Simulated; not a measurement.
# Li8Cl8, r2SCAN: a self-consistent calculation at fixed positions

Program: an electronic-structure code (development build), plane waves with its own PAW datasets. The cell is a known structure type with other elements put in, then strained and with its atoms displaced. It was generated, and needn't be a real material.

## Input

Lengths are in Å, energies in eV and positions fractional. Keys for the starting density, mixing and convergence are left out.

```yaml
crystal:
  lattice:
    - [6.411147, -0.009888, -0.021878]
    - [-0.011512, 7.257844, 0.056187]
    - [-0.023474, 0.05177, 6.793512]
  atoms:
    - { symbol: Li, position: [0.348897, 0.364469, 0.044475] }
    - { symbol: Li, position: [0.192519, 0.08908, 0.603887] }
    - { symbol: Li, position: [0.131798, 0.641575, 0.540132] }
    - { symbol: Li, position: [0.31264, 0.903733, 0.108334] }
    - { symbol: Li, position: [0.870025, 0.130391, 0.964193] }
    - { symbol: Li, position: [0.702909, 0.379615, 0.397346] }
    - { symbol: Li, position: [0.62463, 0.838182, 0.453516] }
    - { symbol: Li, position: [0.812252, 0.602473, 0.914405] }
    - { symbol: Cl, position: [0.214991, 0.645774, 0.886532] }
    - { symbol: Cl, position: [0.281574, 0.384149, 0.401046] }
    - { symbol: Cl, position: [0.708865, 0.87258, 0.094733] }
    - { symbol: Cl, position: [0.774634, 0.122905, 0.603906] }
    - { symbol: Cl, position: [0.213694, 0.124924, 0.937111] }
    - { symbol: Cl, position: [0.29724, 0.876341, 0.434603] }
    - { symbol: Cl, position: [0.735422, 0.357252, 0.070974] }
    - { symbol: Cl, position: [0.820245, 0.616407, 0.569555] }
kpoints:
  mp_grid: { grid: [3, 3, 3], shift: [0.5, 0.0, 0.0] }
magnetization:
  spin_polarized: false
scf:
  occupations: { method: fermi_dirac, width: 0.1178 }
  lower_state_search: "off"
hamiltonian:
  pseudopotentials: { kind: paw }
  xc: r2scan
basis:
  ecutwfc: 500
```

## Result

- Free energy: -10340.1774 eV per cell, -646.2611 eV per atom (its zero depends on the PAW datasets)
- Energy extrapolated to zero smearing: -10340.1774 eV per cell
- Valence electrons: 80
- k-points at the start of the run: 14
- Spin: not polarised

Electrons near each atom are the smooth valence density's integral over a sphere (radii in Å: Li 1.40, Cl 1.28). The spheres may overlap, only waves up to 11 Å⁻¹ are summed, and the values aren't ionic charges.

| Atom | Electrons |
|---|---|
| Li 1 | 3.02 |
| Li 2 | 3.04 |
| Li 3 | 3.56 |
| Li 4 | 3.16 |
| Li 5 | 3.41 |
| Li 6 | 2.98 |
| Li 7 | 3.15 |
| Li 8 | 2.99 |
| Cl 9 | 6.26 |
| Cl 10 | 6.25 |
| Cl 11 | 6.27 |
| Cl 12 | 6.25 |
| Cl 13 | 6.38 |
| Cl 14 | 6.40 |
| Cl 15 | 6.37 |
| Cl 16 | 6.37 |

Long-wave Fourier components of the smooth valence density, as its integral over the cell times exp(-iG·r), in electrons:

| h k l | d, Å | Re | Im |
|---|---|---|---|
| 0 1 0 | 7.257 | 0.84 | 0.42 |
| 0 0 1 | 6.793 | -0.02 | 0.10 |
| 1 0 0 | 6.411 | 1.51 | -0.40 |
| 0 1 1 | 4.998 | 0.59 | -3.92 |
| 0 1 -1 | 4.922 | 2.40 | -4.37 |
| 1 -1 0 | 4.812 | -3.74 | -1.91 |
| 1 1 0 | 4.798 | -0.57 | -2.37 |
| 1 0 -1 | 4.678 | -0.21 | -7.56 |
| 1 0 1 | 4.647 | 0.69 | 9.02 |
| 1 -1 -1 | 3.955 | 1.98 | 1.95 |
| 1 1 1 | 3.928 | 0.77 | 0.27 |
| 1 1 -1 | 3.909 | 3.04 | -2.58 |
| 1 -1 1 | 3.899 | 4.01 | -0.53 |
| 0 2 0 | 3.629 | -0.53 | -0.01 |

This state isn't known to be the ground state.
